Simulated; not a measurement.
# Lu2Ta4, PBEsol: a self-consistent calculation at fixed positions

Program: an electronic-structure code (development build), plane waves with its own PAW datasets. The cell is a known structure type with other elements put in, at an estimated volume. It was generated, and needn't be a real material.

## Input

Lengths are in Å, energies in eV and positions fractional. Keys for the starting density, mixing and convergence are left out.

```yaml
crystal:
  lattice:
    - [0.0, 3.98603, 3.98603]
    - [3.98603, 0.0, 3.98603]
    - [3.98603, 3.98603, 0.0]
  atoms:
    - { symbol: Lu, position: [0.0, 0.0, 0.0] }
    - { symbol: Lu, position: [0.25, 0.25, 0.25] }
    - { symbol: Ta, position: [0.625, 0.625, 0.625] }
    - { symbol: Ta, position: [0.125, 0.625, 0.625] }
    - { symbol: Ta, position: [0.625, 0.625, 0.125] }
    - { symbol: Ta, position: [0.625, 0.125, 0.625] }
kpoints:
  mp_grid: { grid: [4, 4, 4], shift: [0.0, 0.0, 0.0] }
magnetization:
  spin_polarized: false
scf:
  occupations: { method: fermi_dirac }
  lower_state_search: "off"
hamiltonian:
  pseudopotentials: { kind: paw }
  xc: pbesol
basis:
  ecutwfc: 420
```

## Result

- Free energy: -68447.6780 eV per cell, -11407.9463 eV per atom (its zero depends on the PAW datasets)
- Energy extrapolated to zero smearing: -68447.4603 eV per cell
- Valence electrons: 102
- k-points at the start of the run: 8
- Spin: not polarised

Electrons near each atom are the smooth valence density's integral over a sphere (radii in Å: Lu 1.40, Ta 1.40). The spheres may overlap, only waves up to 11 Å⁻¹ are summed, and the values aren't ionic charges.

| Atom | Electrons |
|---|---|
| Lu 1 | 22.90 |
| Lu 2 | 22.90 |
| Ta 3 | 11.39 |
| Ta 4 | 11.39 |
| Ta 5 | 11.39 |
| Ta 6 | 11.39 |

Long-wave Fourier components of the smooth valence density, as its integral over the cell times exp(-iG·r), in electrons:

| h k l | d, Å | Re | Im |
|---|---|---|---|
| 0 0 1 | 4.603 | 7.31 | -7.31 |
| 0 1 0 | 4.603 | 7.31 | -7.31 |
| 1 0 0 | 4.603 | 7.31 | -7.31 |
| 1 1 1 | 4.603 | 7.31 | 7.31 |
| 0 1 -1 | 2.818 | 33.2 | 0.00 |
| 1 0 -1 | 2.818 | 33.2 | 0.00 |
| 1 1 2 | 2.818 | 33.2 | 0.00 |
| 1 2 1 | 2.818 | 33.2 | 0.00 |
| 1 -1 0 | 2.818 | 33.2 | 0.00 |
| 2 1 1 | 2.818 | 33.2 | 0.00 |
| 0 1 2 | 2.404 | 21.5 | 21.5 |
| 0 2 1 | 2.404 | 21.5 | 21.5 |
| 1 0 2 | 2.404 | 21.5 | 21.5 |
| 1 1 -1 | 2.404 | 21.5 | -21.5 |

This state isn't known to be the ground state.
